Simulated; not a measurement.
# Cu2S2Fe2O2, a composed functional: a self-consistent calculation at fixed positions

Program: an electronic-structure code (development build), plane waves with its own PAW datasets. The cell matches entry 7129253 of the Crystallography Open Database, at 1.026 times its volume per atom.

## Input

Lengths are in Å, energies in eV and positions fractional. Keys for the starting density, mixing and convergence are left out.

```yaml
crystal:
  lattice:
    - [3.854815, 0.0, 0.0]
    - [0.0, 3.854815, 0.0]
    - [0.0, 0.0, 8.719452]
  atoms:
    - { symbol: Cu, position: [0.75, 0.25, 0.5] }
    - { symbol: Cu, position: [0.25, 0.75, 0.5] }
    - { symbol: S, position: [0.25, 0.25, 0.3442] }
    - { symbol: S, position: [0.75, 0.75, 0.6558] }
    - { symbol: Fe, position: [0.25, 0.75, 0.0] }
    - { symbol: Fe, position: [0.75, 0.25, 0.0] }
    - { symbol: O, position: [0.25, 0.25, 0.9256] }
    - { symbol: O, position: [0.75, 0.75, 0.0744] }
kpoints:
  mp_grid: { grid: [5, 5, 2], shift: [0.5, 0.5, 0.5] }
magnetization:
  spin_polarized: false
scf:
  occupations: { method: fermi_dirac }
  lower_state_search: "off"
hamiltonian:
  pseudopotentials: { kind: paw }
  xc: { exchange: { rpw86: 0.68, slater: 0.32 }, correlation: lda }
basis:
  ecutwfc: 420
```

## Result

- Free energy: -25250.1536 eV per cell, -3156.2692 eV per atom (its zero depends on the PAW datasets)
- Energy extrapolated to zero smearing: -25249.9300 eV per cell
- Valence electrons: 94
- k-points at the start of the run: 6
- Spin: not polarised

Electrons near each atom are the smooth valence density's integral over a sphere (radii in Å: Cu 1.40, S 1.32, Fe 1.40, O 0.95). The spheres may overlap, only waves up to 11 Å⁻¹ are summed, and the values aren't ionic charges.

| Atom | Electrons |
|---|---|
| Cu 1 | 18.66 |
| Cu 2 | 18.66 |
| S 3 | 5.31 |
| S 4 | 5.31 |
| Fe 5 | 15.65 |
| Fe 6 | 15.65 |
| O 7 | 5.59 |
| O 8 | 5.59 |

Long-wave Fourier components of the smooth valence density, as its integral over the cell times exp(-iG·r), in electrons:

| h k l | d, Å | Re | Im |
|---|---|---|---|
| 0 0 1 | 8.720 | -1.91 | 0.00 |
| 0 0 2 | 4.360 | 62.6 | 0.00 |
| 0 1 1 | 3.526 | -1.07 | 0.00 |
| 0 1 -1 | 3.526 | 1.07 | 0.00 |
| 1 0 1 | 3.526 | -1.07 | 0.00 |
| 1 0 -1 | 3.526 | 1.07 | 0.00 |
| 0 0 3 | 2.906 | -0.19 | 0.00 |
| 0 1 2 | 2.888 | 11.5 | 0.00 |
| 0 1 -2 | 2.888 | -11.5 | 0.00 |
| 1 0 2 | 2.888 | 11.5 | 0.00 |
| 1 0 -2 | 2.888 | -11.5 | 0.00 |
| 1 1 0 | 2.726 | 36.6 | 0.00 |
| 1 -1 0 | 2.726 | -36.6 | 0.00 |
| 1 1 1 | 2.602 | -11.1 | 0.00 |

This state isn't known to be the ground state.
